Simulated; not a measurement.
# Ni8Th8, r2SCAN: a self-consistent calculation at fixed positions

Program: an electronic-structure code (development build), plane waves with its own PAW datasets. The cell matches entry 2310194 of the Crystallography Open Database, at 0.965 times its volume per atom.

## Input

Lengths are in Å, energies in eV and positions fractional. Keys for the starting density, mixing and convergence are left out.

```yaml
crystal:
  lattice:
    - [13.98506403, 0.0, 0.0]
    - [0.0, 4.25976155, 0.0]
    - [0.0, 0.0, 5.66320967]
  atoms:
    - { symbol: Ni, position: [0.268, 0.25, 0.63] }
    - { symbol: Ni, position: [0.232, 0.75, 0.13] }
    - { symbol: Ni, position: [0.768, 0.25, 0.87] }
    - { symbol: Ni, position: [0.732, 0.75, 0.37] }
    - { symbol: Th, position: [0.344, 0.25, 0.14] }
    - { symbol: Th, position: [0.156, 0.75, 0.64] }
    - { symbol: Th, position: [0.844, 0.25, 0.36] }
    - { symbol: Th, position: [0.656, 0.75, 0.86] }
    - { symbol: Ni, position: [0.518, 0.25, 0.87] }
    - { symbol: Ni, position: [0.982, 0.75, 0.37] }
    - { symbol: Ni, position: [0.018, 0.25, 0.63] }
    - { symbol: Ni, position: [0.482, 0.75, 0.13] }
    - { symbol: Th, position: [0.094, 0.25, 0.14] }
    - { symbol: Th, position: [0.406, 0.75, 0.64] }
    - { symbol: Th, position: [0.594, 0.25, 0.36] }
    - { symbol: Th, position: [0.906, 0.75, 0.86] }
kpoints:
  mp_grid: { grid: [2, 4, 3], shift: [0.0, 0.0, 0.5] }
magnetization:
  spin_polarized: false
scf:
  occupations: { method: fermi_dirac }
  lower_state_search: "off"
hamiltonian:
  pseudopotentials: { kind: paw }
  xc: r2scan
basis:
  ecutwfc: 500
```

## Result

- Free energy: -152723.4707 eV per cell, -9545.2169 eV per atom (its zero depends on the PAW datasets)
- Energy extrapolated to zero smearing: -152723.2475 eV per cell
- Valence electrons: 240
- k-points at the start of the run: 12
- Spin: not polarised

Electrons near each atom are the smooth valence density's integral over a sphere (radii in Å: Ni 1.38, Th 1.40). The spheres may overlap, only waves up to 11 Å⁻¹ are summed, and the values aren't ionic charges.

| Atom | Electrons |
|---|---|
| Ni 1 | 17.89 |
| Ni 2 | 17.89 |
| Ni 3 | 17.89 |
| Ni 4 | 17.89 |
| Th 5 | 8.68 |
| Th 6 | 8.68 |
| Th 7 | 8.68 |
| Th 8 | 8.68 |
| Ni 9 | 17.86 |
| Ni 10 | 17.86 |
| Ni 11 | 17.86 |
| Ni 12 | 17.86 |
| Th 13 | 8.55 |
| Th 14 | 8.55 |
| Th 15 | 8.55 |
| Th 16 | 8.55 |

Long-wave Fourier components of the smooth valence density, as its integral over the cell times exp(-iG·r), in electrons:

| h k l | d, Å | Re | Im |
|---|---|---|---|
| 1 0 1 | 5.249 | -33.9 | 0.00 |
| 1 0 -1 | 5.249 | -33.9 | 0.00 |
| 2 0 1 | 4.401 | 0.07 | 0.00 |
| 2 0 -1 | 4.401 | -0.07 | 0.00 |
| 2 1 0 | 3.638 | 0.16 | 0.00 |
| 2 -1 0 | 3.638 | -0.16 | 0.00 |
| 3 0 1 | 3.599 | -41.1 | 0.00 |
| 3 0 -1 | 3.599 | -41.1 | 0.00 |
| 4 0 0 | 3.496 | 76.8 | 0.00 |
| 0 1 1 | 3.404 | 54.9 | 0.00 |
| 0 1 -1 | 3.404 | -54.9 | 0.00 |
| 1 1 1 | 3.308 | 27.2 | 0.00 |
| 1 1 -1 | 3.308 | 27.2 | 0.00 |
| 1 -1 1 | 3.308 | -27.2 | 0.00 |

This state isn't known to be the ground state.
